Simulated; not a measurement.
# Sb8Os3, PBE with spin-orbit coupling: a self-consistent calculation at fixed positions

Program: an electronic-structure code (development build), plane waves with its own PAW datasets. The cell is a crystal's, with a point defect. It was generated, and needn't be a real material.

## Input

Lengths are in Å, energies in eV and positions fractional. Keys for the starting density, mixing and convergence are left out.

```yaml
crystal:
  lattice:
    - [7.00952, -0.000417, 0.00083]
    - [-0.000279, 4.683473, -8.5e-05]
    - [0.001023, -0.000157, 8.616524]
  atoms:
    - { symbol: Sb, position: [0.005578, 0.199584, 0.679571] }
    - { symbol: Sb, position: [0.521752, 0.793113, 0.160177] }
    - { symbol: Sb, position: [0.49215, 0.242121, 0.833488] }
    - { symbol: Sb, position: [0.014307, 0.725106, 0.33946] }
    - { symbol: Os, position: [0.229739, 0.232138, 0.084358] }
    - { symbol: Os, position: [0.257093, 0.71371, 0.614259] }
    - { symbol: Os, position: [0.758208, 0.265569, 0.39368] }
    - { symbol: Sb, position: [0.838532, 0.267857, 0.085316] }
    - { symbol: Sb, position: [0.641655, 0.700407, 0.581404] }
    - { symbol: Sb, position: [0.349049, 0.252826, 0.423611] }
    - { symbol: Sb, position: [0.124852, 0.772224, 0.938738] }
kpoints:
  mp_grid: { grid: [3, 4, 2], shift: [0.5, 0.5, 0.0] }
magnetization:
  noncollinear: true
  spin_orbit: true
scf:
  occupations: { method: gaussian, width: 0.1545 }
hamiltonian:
  pseudopotentials: { kind: paw_fr }
  xc: pbe
basis:
  ecutwfc: 420
```

## Result

- Free energy: -86130.9516 eV per cell, -7830.0865 eV per atom (its zero depends on the PAW datasets)
- Energy extrapolated to zero smearing: -86130.8989 eV per cell
- Valence electrons: 168
- k-points at the start of the run: 12
- Spin: spinor wavefunctions, with every site's spin moment under 0.01 μB

Electrons near each atom are the smooth valence density's integral over a sphere (radii in Å: Sb 1.40, Os 1.40). The spheres may overlap, only waves up to 11 Å⁻¹ are summed, and the values aren't ionic charges.

| Atom | Electrons |
|---|---|
| Sb 1 | 12.95 |
| Sb 2 | 12.90 |
| Sb 3 | 12.91 |
| Sb 4 | 12.96 |
| Os 5 | 14.67 |
| Os 6 | 14.61 |
| Os 7 | 14.63 |
| Sb 8 | 13.06 |
| Sb 9 | 13.05 |
| Sb 10 | 13.02 |
| Sb 11 | 13.08 |

Long-wave Fourier components of the smooth valence density, as its integral over the cell times exp(-iG·r), in electrons:

| h k l | d, Å | Re | Im |
|---|---|---|---|
| 0 0 1 | 8.617 | -8.63 | -7.34 |
| 1 0 0 | 7.010 | 2.30 | -13.3 |
| 1 0 1 | 5.438 | 14.7 | -10.8 |
| 1 0 -1 | 5.437 | -7.33 | -7.22 |
| 0 1 0 | 4.684 | -0.61 | -13.3 |
| 0 0 2 | 4.308 | 13.7 | -12.1 |
| 0 1 -1 | 4.115 | 12.2 | -9.80 |
| 0 1 1 | 4.115 | 5.35 | -8.86 |
| 1 -1 0 | 3.894 | -8.55 | -3.88 |
| 1 1 0 | 3.894 | 10.8 | -3.90 |
| 1 0 2 | 3.671 | -1.80 | -3.26 |
| 1 0 -2 | 3.670 | 2.43 | -7.97 |
| 1 -1 1 | 3.549 | -5.60 | 1.94 |
| 1 1 1 | 3.549 | -3.66 | 9.82 |

This state isn't known to be the ground state.
